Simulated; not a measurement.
# SmSb, a composed functional: a self-consistent calculation at fixed positions

Program: an electronic-structure code (development build), plane waves with its own PAW datasets. The cell is a slab in vacuum. It was generated, and needn't be a real material.

## Input

Lengths are in Å, energies in eV and positions fractional. Keys for the starting density, mixing and convergence are left out.

```yaml
crystal:
  lattice:
    - [4.600056, 0.0, 0.0]
    - [2.363943, -3.940535, 0.0]
    - [0.0, 0.0, 13.740396]
  atoms:
    - { symbol: Sm, position: [0.095954, 0.067816, 0.066049] }
    - { symbol: Sb, position: [0.750156, 0.76461, 0.197745] }
kpoints:
  mp_grid: { grid: [5, 5, 1], shift: [0.5, 0.5, 0.0] }
magnetization:
  spin_polarized: false
scf:
  occupations: { method: cold, width: 0.0146 }
  lower_state_search: "off"
hamiltonian:
  pseudopotentials: { kind: paw }
  xc: { exchange: slater, correlation: pbe }
basis:
  ecutwfc: 420
```

## Result

- Free energy: -14248.0570 eV per cell, -7124.0285 eV per atom (its zero depends on the PAW datasets)
- Energy extrapolated to zero smearing: -14248.0562 eV per cell
- Valence electrons: 31
- k-points at the start of the run: 13
- Spin: not polarised

Electrons near each atom are the smooth valence density's integral over a sphere (radii in Å: Sm 1.40, Sb 1.40). The spheres may overlap, only waves up to 11 Å⁻¹ are summed, and the values aren't ionic charges.

| Atom | Electrons |
|---|---|
| Sm 1 | 13.60 |
| Sb 2 | 12.99 |

Long-wave Fourier components of the smooth valence density, as its integral over the cell times exp(-iG·r), in electrons:

| h k l | d, Å | Re | Im |
|---|---|---|---|
| 0 0 1 | 13.740 | 18.7 | -20.1 |
| 0 0 2 | 6.870 | -1.36 | -18.5 |
| 0 0 3 | 4.580 | -6.08 | -4.96 |
| 1 1 0 | 4.001 | -5.27 | -8.20 |
| 1 0 0 | 3.945 | 8.78 | 4.74 |
| 0 1 0 | 3.941 | 10.7 | 6.33 |
| 1 1 1 | 3.841 | -1.27 | -0.16 |
| 1 1 -1 | 3.841 | 4.18 | -15.6 |
| 1 0 1 | 3.792 | 15.3 | -5.40 |
| 1 0 -1 | 3.792 | 0.33 | 1.57 |
| 0 1 1 | 3.788 | 17.1 | -5.23 |
| 0 1 -1 | 3.788 | 0.86 | 4.29 |
| 1 1 2 | 3.457 | 5.40 | -4.04 |
| 1 1 -2 | 3.457 | 16.7 | -8.67 |

This state isn't known to be the ground state.
